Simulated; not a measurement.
# Ni2SrGd2, PBE: a self-consistent calculation at fixed positions

Program: an electronic-structure code (development build), plane waves with its own PAW datasets. The cell is a known structure type with other elements put in, then strained and with its atoms displaced. It was generated, and needn't be a real material.

## Input

Lengths are in Å, energies in eV and positions fractional. Keys for the starting density, mixing and convergence are left out.

```yaml
crystal:
  lattice:
    - [-2.192663, 3.102058, 4.690072]
    - [4.435675, 0.10441, -0.043131]
    - [2.332772, 3.050178, -4.589296]
  atoms:
    - { symbol: Ni, position: [0.757774, 0.492911, 0.728185] }
    - { symbol: Ni, position: [0.248712, 0.506395, 0.250228] }
    - { symbol: Sr, position: [0.965941, 0.986625, 0.030966] }
    - { symbol: Gd, position: [0.305469, 0.862448, 0.728013] }
    - { symbol: Gd, position: [0.707256, 0.169515, 0.281213] }
kpoints:
  mp_grid: { grid: [4, 5, 4], shift: [0.0, 0.5, 0.0] }
magnetization:
  spin_polarized: false
scf:
  occupations: { method: fermi_dirac }
  lower_state_search: "off"
hamiltonian:
  pseudopotentials: { kind: paw }
  xc: pbe
basis:
  ecutwfc: 420
```

## Result

- Free energy: -33873.1304 eV per cell, -6774.6261 eV per atom (its zero depends on the PAW datasets)
- Energy extrapolated to zero smearing: -33872.2160 eV per cell
- Valence electrons: 82
- k-points at the start of the run: 42
- Spin: not polarised

Electrons near each atom are the smooth valence density's integral over a sphere (radii in Å: Ni 1.38, Sr 1.40, Gd 1.40). The spheres may overlap, only waves up to 11 Å⁻¹ are summed, and the values aren't ionic charges.

| Atom | Electrons |
|---|---|
| Ni 1 | 17.41 |
| Ni 2 | 17.40 |
| Sr 3 | 8.35 |
| Gd 4 | 15.83 |
| Gd 5 | 15.85 |

Long-wave Fourier components of the smooth valence density, as its integral over the cell times exp(-iG·r), in electrons:

| h k l | d, Å | Re | Im |
|---|---|---|---|
| 1 0 0 | 5.197 | -0.66 | 1.91 |
| 0 0 1 | 5.037 | 0.12 | -1.43 |
| 1 0 -1 | 4.615 | 13.2 | 0.23 |
| 1 -1 -1 | 4.027 | -27.8 | 4.43 |
| 0 1 0 | 3.963 | -9.95 | -1.04 |
| 0 1 1 | 3.677 | -13.0 | 2.44 |
| 1 -1 0 | 3.517 | -19.4 | -0.60 |
| 1 0 1 | 3.072 | -1.56 | -2.69 |
| 1 1 0 | 2.880 | 16.8 | -0.45 |
| 1 -1 -2 | 2.871 | 29.4 | 3.67 |
| 2 -1 -1 | 2.847 | 19.1 | 3.66 |
| 2 0 -1 | 2.789 | 20.7 | 1.37 |
| 0 1 -1 | 2.750 | 18.6 | 0.12 |
| 1 0 -2 | 2.715 | 10.8 | 3.17 |

This state isn't known to be the ground state.
